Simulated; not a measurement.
# Bi4K4S4, r2SCAN: a self-consistent calculation at fixed positions

Program: an electronic-structure code (development build), plane waves with its own PAW datasets. The cell is a known structure type with other elements put in, at an estimated volume. It was generated, and needn't be a real material.

## Input

Lengths are in Å, energies in eV and positions fractional. Keys for the starting density, mixing and convergence are left out.

```yaml
crystal:
  lattice:
    - [8.30384, 0.0, 0.0]
    - [0.0, 9.962645, 0.0]
    - [0.0, 0.0, 4.063581]
  atoms:
    - { symbol: Bi, position: [0.13, 0.127, 0.25] }
    - { symbol: Bi, position: [0.87, 0.873, 0.75] }
    - { symbol: Bi, position: [0.63, 0.373, 0.25] }
    - { symbol: Bi, position: [0.37, 0.627, 0.75] }
    - { symbol: K, position: [0.48, 0.82, 0.25] }
    - { symbol: K, position: [0.52, 0.18, 0.75] }
    - { symbol: K, position: [0.98, 0.68, 0.25] }
    - { symbol: K, position: [0.02, 0.32, 0.75] }
    - { symbol: S, position: [0.825, 0.04, 0.25] }
    - { symbol: S, position: [0.175, 0.96, 0.75] }
    - { symbol: S, position: [0.325, 0.46, 0.25] }
    - { symbol: S, position: [0.675, 0.54, 0.75] }
kpoints:
  mp_grid: { grid: [2, 2, 5], shift: [0.5, 0.5, 0.0] }
magnetization:
  spin_polarized: false
scf:
  occupations: { method: fermi_dirac }
  lower_state_search: "off"
hamiltonian:
  pseudopotentials: { kind: paw }
  xc: r2scan
basis:
  ecutwfc: 500
```

## Result

- Free energy: -59436.4402 eV per cell, -4953.0367 eV per atom (its zero depends on the PAW datasets)
- Energy extrapolated to zero smearing: -59436.3357 eV per cell
- Valence electrons: 120
- k-points at the start of the run: 3
- Spin: not polarised

Electrons near each atom are the smooth valence density's integral over a sphere (radii in Å: Bi 1.40, K 1.40, S 1.32). The spheres may overlap, only waves up to 11 Å⁻¹ are summed, and the values aren't ionic charges.

| Atom | Electrons |
|---|---|
| Bi 1 | 12.92 |
| Bi 2 | 12.92 |
| Bi 3 | 12.92 |
| Bi 4 | 12.92 |
| K 5 | 7.92 |
| K 6 | 7.92 |
| K 7 | 7.92 |
| K 8 | 7.92 |
| S 9 | 5.30 |
| S 10 | 5.30 |
| S 11 | 5.30 |
| S 12 | 5.30 |

Long-wave Fourier components of the smooth valence density, as its integral over the cell times exp(-iG·r), in electrons:

| h k l | d, Å | Re | Im |
|---|---|---|---|
| 1 1 0 | 6.379 | 20.4 | 0.00 |
| 1 -1 0 | 6.379 | 20.4 | 0.00 |
| 0 2 0 | 4.981 | -3.36 | 0.00 |
| 1 2 0 | 4.272 | -21.6 | 0.00 |
| 1 -2 0 | 4.272 | 21.6 | 0.00 |
| 2 0 0 | 4.152 | 12.4 | 0.00 |
| 2 1 0 | 3.832 | -30.5 | 0.00 |
| 2 -1 0 | 3.832 | 30.5 | 0.00 |
| 0 1 1 | 3.763 | -10.1 | 0.00 |
| 0 1 -1 | 3.763 | 10.1 | 0.00 |
| 1 1 1 | 3.427 | -8.39 | 0.00 |
| 1 1 -1 | 3.427 | 8.39 | 0.00 |
| 1 -1 1 | 3.427 | -8.39 | 0.00 |
| 1 -1 -1 | 3.427 | 8.39 | 0.00 |

This state isn't known to be the ground state.
